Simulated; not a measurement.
# Mn7Se7, r2SCAN: a self-consistent calculation at fixed positions

Program: an electronic-structure code (development build), plane waves with its own PAW datasets. The cell is a slab in vacuum. It was generated, and needn't be a real material.

## Input

Lengths are in Å, energies in eV and positions fractional. Keys for the starting density, mixing and convergence are left out.

```yaml
crystal:
  lattice:
    - [7.164521, 0.0, 0.0]
    - [-1.196728, -3.903034, 0.0]
    - [0.0, 0.0, 21.243385]
  atoms:
    - { symbol: Mn, position: [0.145215, 0.902261, 0.032038] }
    - { symbol: Mn, position: [0.632702, 0.626874, 0.11272] }
    - { symbol: Mn, position: [0.071601, 0.31958, 0.191864] }
    - { symbol: Mn, position: [0.518828, 0.064251, 0.271451] }
    - { symbol: Mn, position: [0.975955, 0.785187, 0.365071] }
    - { symbol: Mn, position: [0.438577, 0.487172, 0.439649] }
    - { symbol: Mn, position: [0.902555, 0.259805, 0.528689] }
    - { symbol: Se, position: [0.569216, 0.081525, 0.048515] }
    - { symbol: Se, position: [0.970609, 0.763122, 0.139417] }
    - { symbol: Se, position: [0.441686, 0.545558, 0.218285] }
    - { symbol: Se, position: [0.888395, 0.219582, 0.28367] }
    - { symbol: Se, position: [0.354586, 0.982298, 0.380527] }
    - { symbol: Se, position: [0.803331, 0.693434, 0.449177] }
    - { symbol: Se, position: [0.264069, 0.440884, 0.543649] }
kpoints:
  mp_grid: { grid: [3, 5, 1], shift: [0.5, 0.5, 0.0] }
magnetization:
  spin_polarized: false
scf:
  occupations: { method: fermi_dirac }
  lower_state_search: "off"
hamiltonian:
  pseudopotentials: { kind: paw }
  xc: r2scan
basis:
  ecutwfc: 500
```

## Result

- Free energy: -65658.8311 eV per cell, -4689.9165 eV per atom (its zero depends on the PAW datasets)
- Energy extrapolated to zero smearing: -65658.5046 eV per cell
- Valence electrons: 217
- k-points at the start of the run: 8
- Spin: not polarised

Electrons near each atom are the smooth valence density's integral over a sphere (radii in Å: Mn 1.40, Se 1.40). The spheres may overlap, only waves up to 11 Å⁻¹ are summed, and the values aren't ionic charges.

| Atom | Electrons |
|---|---|
| Mn 1 | 13.78 |
| Mn 2 | 14.24 |
| Mn 3 | 14.39 |
| Mn 4 | 14.31 |
| Mn 5 | 14.31 |
| Mn 6 | 14.26 |
| Mn 7 | 13.91 |
| Se 8 | 14.94 |
| Se 9 | 15.18 |
| Se 10 | 15.14 |
| Se 11 | 15.06 |
| Se 12 | 15.09 |
| Se 13 | 15.22 |
| Se 14 | 14.87 |

Long-wave Fourier components of the smooth valence density, as its integral over the cell times exp(-iG·r), in electrons:

| h k l | d, Å | Re | Im |
|---|---|---|---|
| 0 0 1 | 21.243 | -25.9 | -115 |
| 0 0 2 | 10.622 | 21.2 | -13.7 |
| 0 0 3 | 7.081 | -21.8 | -21.5 |
| 1 0 0 | 6.850 | 3.00 | 0.35 |
| 1 0 1 | 6.519 | 1.02 | 7.05 |
| 1 0 -1 | 6.519 | -13.3 | 2.31 |
| 1 0 2 | 5.757 | 2.08 | -10.5 |
| 1 0 -2 | 5.757 | -0.63 | 3.56 |
| 0 0 4 | 5.311 | 14.5 | -11.7 |
| 1 0 3 | 4.923 | 0.41 | 2.38 |
| 1 0 -3 | 4.923 | -22.3 | -14.4 |
| 0 0 5 | 4.249 | 5.43 | -10.2 |
| 1 0 4 | 4.197 | -6.96 | -4.61 |
| 1 0 -4 | 4.197 | -13.5 | 1.49 |

This state isn't known to be the ground state.
